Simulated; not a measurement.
# Co2LuSi2, PBE: a self-consistent calculation at fixed positions

Program: an electronic-structure code (development build), plane waves with its own PAW datasets. The cell is a known structure type with other elements put in, at an estimated volume. It was generated, and needn't be a real material.

## Input

Lengths are in Å, energies in eV and positions fractional. Keys for the starting density, mixing and convergence are left out.

```yaml
crystal:
  lattice:
    - [0.0, 3.939921, 0.0]
    - [3.939921, 0.0, 0.0]
    - [1.96996, 1.96996, -4.860877]
  atoms:
    - { symbol: Co, position: [0.75, 0.25, 0.5] }
    - { symbol: Co, position: [0.25, 0.75, 0.5] }
    - { symbol: Lu, position: [0.0, 0.0, 0.0] }
    - { symbol: Si, position: [0.362, 0.362, 0.276] }
    - { symbol: Si, position: [0.638, 0.638, 0.724] }
kpoints:
  mp_grid: { grid: [5, 5, 4], shift: [0.0, 0.0, 0.5] }
magnetization:
  spin_polarized: false
scf:
  occupations: { method: fermi_dirac }
  lower_state_search: "off"
hamiltonian:
  pseudopotentials: { kind: paw }
  xc: pbe
basis:
  ecutwfc: 420
```

## Result

- Free energy: -26260.1992 eV per cell, -5252.0398 eV per atom (its zero depends on the PAW datasets)
- Energy extrapolated to zero smearing: -26260.1388 eV per cell
- Valence electrons: 67
- k-points at the start of the run: 30
- Spin: not polarised

Electrons near each atom are the smooth valence density's integral over a sphere (radii in Å: Co 1.39, Lu 1.40, Si 1.40). The spheres may overlap, only waves up to 11 Å⁻¹ are summed, and the values aren't ionic charges.

| Atom | Electrons |
|---|---|
| Co 1 | 17.16 |
| Co 2 | 17.16 |
| Lu 3 | 22.83 |
| Si 4 | 3.85 |
| Si 5 | 3.85 |

Long-wave Fourier components of the smooth valence density, as its integral over the cell times exp(-iG·r), in electrons:

| h k l | d, Å | Re | Im |
|---|---|---|---|
| 0 0 1 | 4.861 | -9.78 | 0.00 |
| 0 1 1 | 3.651 | 16.8 | 0.00 |
| 1 0 1 | 3.651 | 16.8 | 0.00 |
| 0 1 0 | 3.651 | 16.8 | 0.00 |
| 1 0 0 | 3.651 | 16.8 | 0.00 |
| 1 1 1 | 2.786 | -6.24 | 0.00 |
| 1 -1 0 | 2.786 | -6.24 | 0.00 |
| 0 1 2 | 2.503 | 16.2 | 0.00 |
| 0 1 -1 | 2.503 | 16.2 | 0.00 |
| 1 0 2 | 2.503 | 16.2 | 0.00 |
| 1 0 -1 | 2.503 | 16.2 | 0.00 |
| 0 0 2 | 2.430 | 36.1 | 0.00 |
| 1 1 0 | 2.417 | 36.8 | 0.00 |
| 1 1 2 | 2.417 | 36.8 | 0.00 |

This state isn't known to be the ground state.
